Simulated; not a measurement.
# Sc2Al2P2C2, PBE: a self-consistent calculation at fixed positions

Program: an electronic-structure code (development build), plane waves with its own PAW datasets. The cell is a known structure type with other elements put in, then strained and with its atoms displaced. It was generated, and needn't be a real material.

## Input

Lengths are in Å, energies in eV and positions fractional. Keys for the starting density, mixing and convergence are left out.

```yaml
crystal:
  lattice:
    - [1.751881, 3.035372, -0.000342]
    - [-1.752296, 3.035611, -0.000158]
    - [-0.000427, -2.024549, 10.794039]
  atoms:
    - { symbol: Sc, position: [0.947152, 0.047626, 0.006166] }
    - { symbol: Sc, position: [0.489787, 0.466519, 0.49882] }
    - { symbol: Al, position: [0.710274, 0.79597, 0.235756] }
    - { symbol: Al, position: [0.127293, 0.37383, 0.777238] }
    - { symbol: P, position: [0.214193, 0.209106, 0.616701] }
    - { symbol: P, position: [0.836165, 0.740216, 0.412218] }
    - { symbol: C, position: [0.668669, 0.570843, 0.866244] }
    - { symbol: C, position: [0.367842, 0.459873, 0.150951] }
kpoints:
  mp_grid: { grid: [6, 6, 2], shift: [0.0, 0.0, 0.5] }
magnetization:
  spin_polarized: false
scf:
  occupations: { method: methfessel_paxton, width: 0.1946 }
  lower_state_search: "off"
hamiltonian:
  pseudopotentials: { kind: paw }
  xc: pbe
basis:
  ecutwfc: 420
```

## Result

- Free energy: -7353.7686 eV per cell, -919.2211 eV per atom (its zero depends on the PAW datasets)
- Energy extrapolated to zero smearing: -7353.7670 eV per cell
- Valence electrons: 46
- k-points at the start of the run: 36
- Spin: not polarised

Electrons near each atom are the smooth valence density's integral over a sphere (radii in Å: Sc 1.40, Al 1.40, P 1.39, C 1.06). The spheres may overlap, only waves up to 11 Å⁻¹ are summed, and the values aren't ionic charges.

| Atom | Electrons |
|---|---|
| Sc 1 | 9.50 |
| Sc 2 | 10.76 |
| Al 3 | 2.71 |
| Al 4 | 3.26 |
| P 5 | 5.22 |
| P 6 | 5.44 |
| C 7 | 3.71 |
| C 8 | 3.60 |

Long-wave Fourier components of the smooth valence density, as its integral over the cell times exp(-iG·r), in electrons:

| h k l | d, Å | Re | Im |
|---|---|---|---|
| 0 0 1 | 10.794 | -1.94 | -0.09 |
| 0 0 2 | 5.397 | 15.0 | -0.48 |
| 0 0 3 | 3.598 | -4.10 | -0.62 |
| 1 1 -1 | 3.022 | -1.24 | -0.69 |
| 0 1 0 | 3.022 | -4.81 | -2.59 |
| 1 0 0 | 3.021 | -1.61 | 1.96 |
| 1 1 0 | 2.983 | 9.39 | 1.64 |
| 0 1 -1 | 2.983 | 7.31 | -0.38 |
| 1 0 -1 | 2.983 | 9.55 | 2.34 |
| 1 1 -2 | 2.842 | 8.77 | 2.97 |
| 0 1 1 | 2.842 | 10.2 | -0.43 |
| 1 0 1 | 2.841 | 8.86 | 3.13 |
| 1 1 1 | 2.748 | 7.02 | -3.09 |
| 0 1 -2 | 2.748 | 5.12 | -1.34 |

This state isn't known to be the ground state.
